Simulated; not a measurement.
# Ag2Dy2Sr2Fe2O4, r2SCAN: a self-consistent calculation at fixed positions

Program: an electronic-structure code (development build), plane waves with its own PAW datasets. The cell is a stack of two films. It was generated, and needn't be a real material.

## Input

Lengths are in Å, energies in eV and positions fractional. Keys for the starting density, mixing and convergence are left out.

```yaml
crystal:
  lattice:
    - [3.646402, 0.01864, 0.012312]
    - [-0.023937, -4.633757, 0.019398]
    - [0.045995, -0.056428, 13.695705]
  atoms:
    - { symbol: Ag, position: [0.106365, 0.41102, 0.117074] }
    - { symbol: Ag, position: [0.138078, 0.918806, 0.333736] }
    - { symbol: Dy, position: [0.616417, 0.917254, 0.115304] }
    - { symbol: Dy, position: [0.647347, 0.404642, 0.334449] }
    - { symbol: Sr, position: [0.460512, 0.234963, 0.534518] }
    - { symbol: Sr, position: [0.445909, 0.210286, 0.789991] }
    - { symbol: Fe, position: [0.963816, 0.723201, 0.663293] }
    - { symbol: Fe, position: [0.953679, 0.736988, 0.91863] }
    - { symbol: O, position: [0.953974, 0.712239, 0.528082] }
    - { symbol: O, position: [0.955672, 0.727069, 0.789814] }
    - { symbol: O, position: [0.938618, 0.220191, 0.663713] }
    - { symbol: O, position: [0.934869, 0.225967, 0.918094] }
kpoints:
  mp_grid: { grid: [5, 4, 2], shift: [0.0, 0.5, 0.0] }
magnetization:
  spin_polarized: false
scf:
  occupations: { method: fermi_dirac }
  lower_state_search: standard
hamiltonian:
  pseudopotentials: { kind: paw }
  xc: r2scan
basis:
  ecutwfc: 500
```

## Result

- Free energy: -54789.9077 eV per cell, -4565.8256 eV per atom (its zero depends on the PAW datasets)
- Valence electrons: 154
- Spin: not polarised

Electrons near each atom are the smooth valence density's integral over a sphere (radii in Å: Ag 1.40, Dy 1.40, Sr 1.40, Fe 1.40, O 0.95). The spheres may overlap, only waves up to 11 Å⁻¹ are summed, and the values aren't ionic charges.

| Atom | Electrons |
|---|---|
| Ag 1 | 18.11 |
| Ag 2 | 18.16 |
| Dy 3 | 17.81 |
| Dy 4 | 17.90 |
| Sr 5 | 8.06 |
| Sr 6 | 8.07 |
| Fe 7 | 16.23 |
| Fe 8 | 15.65 |
| O 9 | 5.57 |
| O 10 | 5.76 |
| O 11 | 5.63 |
| O 12 | 5.52 |

Long-wave Fourier components of the smooth valence density, as its integral over the cell times exp(-iG·r), in electrons:

| h k l | d, Å | Re | Im |
|---|---|---|---|
| 0 0 1 | 13.695 | 5.55 | -11.0 |
| 0 0 2 | 6.848 | -11.7 | -3.68 |
| 0 1 0 | 4.633 | -0.17 | 11.6 |
| 0 0 3 | 4.565 | 14.7 | -7.86 |
| 0 1 1 | 4.400 | -9.23 | 2.98 |
| 0 1 -1 | 4.378 | 11.7 | 5.36 |
| 0 1 2 | 3.853 | -0.67 | 3.11 |
| 0 1 -2 | 3.823 | -1.41 | -0.56 |
| 1 0 0 | 3.646 | 33.4 | 10.8 |
| 1 0 1 | 3.529 | 0.62 | 22.7 |
| 1 0 -1 | 3.518 | 11.5 | -17.7 |
| 0 0 4 | 3.424 | -46.0 | -16.1 |
| 0 1 3 | 3.266 | -7.55 | 5.75 |
| 0 1 -3 | 3.238 | 7.30 | 8.36 |

This state isn't known to be the ground state.
